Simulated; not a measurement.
# V2F6, PBE +U: a self-consistent calculation at fixed positions

Program: an electronic-structure code (development build), plane waves with its own PAW datasets. The cell is a known structure type with other elements put in, at an estimated volume. It was generated, and needn't be a real material.

## Input

Lengths are in Å, energies in eV and positions fractional. Keys for the starting density, mixing and convergence are left out.

```yaml
crystal:
  lattice:
    - [0.0, 3.88566407, 3.88566407]
    - [3.88566407, 0.0, 3.88566407]
    - [3.88566407, 3.88566407, 0.0]
  symmetry: { detect: false, time_reversal: true }
  atoms:
    - { symbol: V, position: [0.0, 0.0, 0.0], spin: 2.0 }
    - { symbol: V, position: [0.5, 0.5, 0.5], spin: -2.0 }
    - { symbol: F, position: [0.75, 0.25, 0.25] }
    - { symbol: F, position: [0.25, 0.75, 0.75] }
    - { symbol: F, position: [0.25, 0.75, 0.25] }
    - { symbol: F, position: [0.75, 0.25, 0.75] }
    - { symbol: F, position: [0.25, 0.25, 0.75] }
    - { symbol: F, position: [0.75, 0.75, 0.25] }
kpoints:
  mp_grid: { grid: [4, 4, 4], shift: [0.0, 0.0, 0.0] }
magnetization:
  spin_polarized: true
scf:
  occupations: { method: gaussian, width: 0.0609 }
  lower_state_search: "off"
hamiltonian:
  pseudopotentials: { kind: paw }
  xc: pbe
  hubbard:
    projectors: all-electron-ortho-atomic
    sites: [{ l: d, u_eff: 1.51, site: 0 }, { l: d, u_eff: 1.51, site: 1 }]
basis:
  ecutwfc: 420
```

## Result

- Free energy: -10679.5281 eV per cell, -1334.9410 eV per atom (its zero depends on the PAW datasets)
- Energy extrapolated to zero smearing: -10679.5281 eV per cell
- Valence electrons: 68
- k-points at the start of the run: 36
- Spin: collinear
- Total spin moment of the cell: about 0.0 μB

Electrons near each atom are the smooth valence density's integral over a sphere (radii in Å: V 1.40, F 0.96). The spheres may overlap, only waves up to 11 Å⁻¹ are summed, and the values aren't ionic charges. The spin moments are the program's own, from other spheres that don't overlap.

| Atom | Electrons | Spin moment, μB |
|---|---|---|
| V 1 | 12.79 | 1.49 |
| V 2 | 12.79 | -1.49 |
| F 3 | 6.76 | 0.00 |
| F 4 | 6.76 | 0.00 |
| F 5 | 6.76 | 0.00 |
| F 6 | 6.76 | 0.00 |
| F 7 | 6.76 | 0.00 |
| F 8 | 6.76 | 0.00 |

Long-wave Fourier components of the smooth valence density, as the integral over the cell of the density times exp(-iG·r), in electrons:

| h k l | d, Å | Re | Im |
|---|---|---|---|
| 0 0 1 | 4.487 | 0.04 | 0.00 |
| 1 1 1 | 4.487 | -0.04 | 0.00 |
| 0 1 1 | 3.886 | 31.0 | 0.00 |
| 1 0 1 | 3.886 | 31.0 | 0.00 |
| 1 1 0 | 3.886 | 31.0 | 0.00 |
| 1 2 1 | 2.748 | 4.90 | 0.00 |
| 2 1 1 | 2.748 | 4.90 | 0.00 |
| 0 1 -1 | 2.748 | 4.90 | 0.00 |
| 1 0 -1 | 2.748 | 4.90 | 0.00 |
| 1 1 2 | 2.748 | 5.01 | 0.00 |
| 1 -1 0 | 2.748 | 4.81 | 0.00 |
| 0 1 2 | 2.343 | 0.06 | 0.00 |
| 0 2 1 | 2.343 | -0.06 | 0.00 |
| 1 0 2 | 2.343 | 0.06 | 0.00 |

This state isn't known to be the ground state.
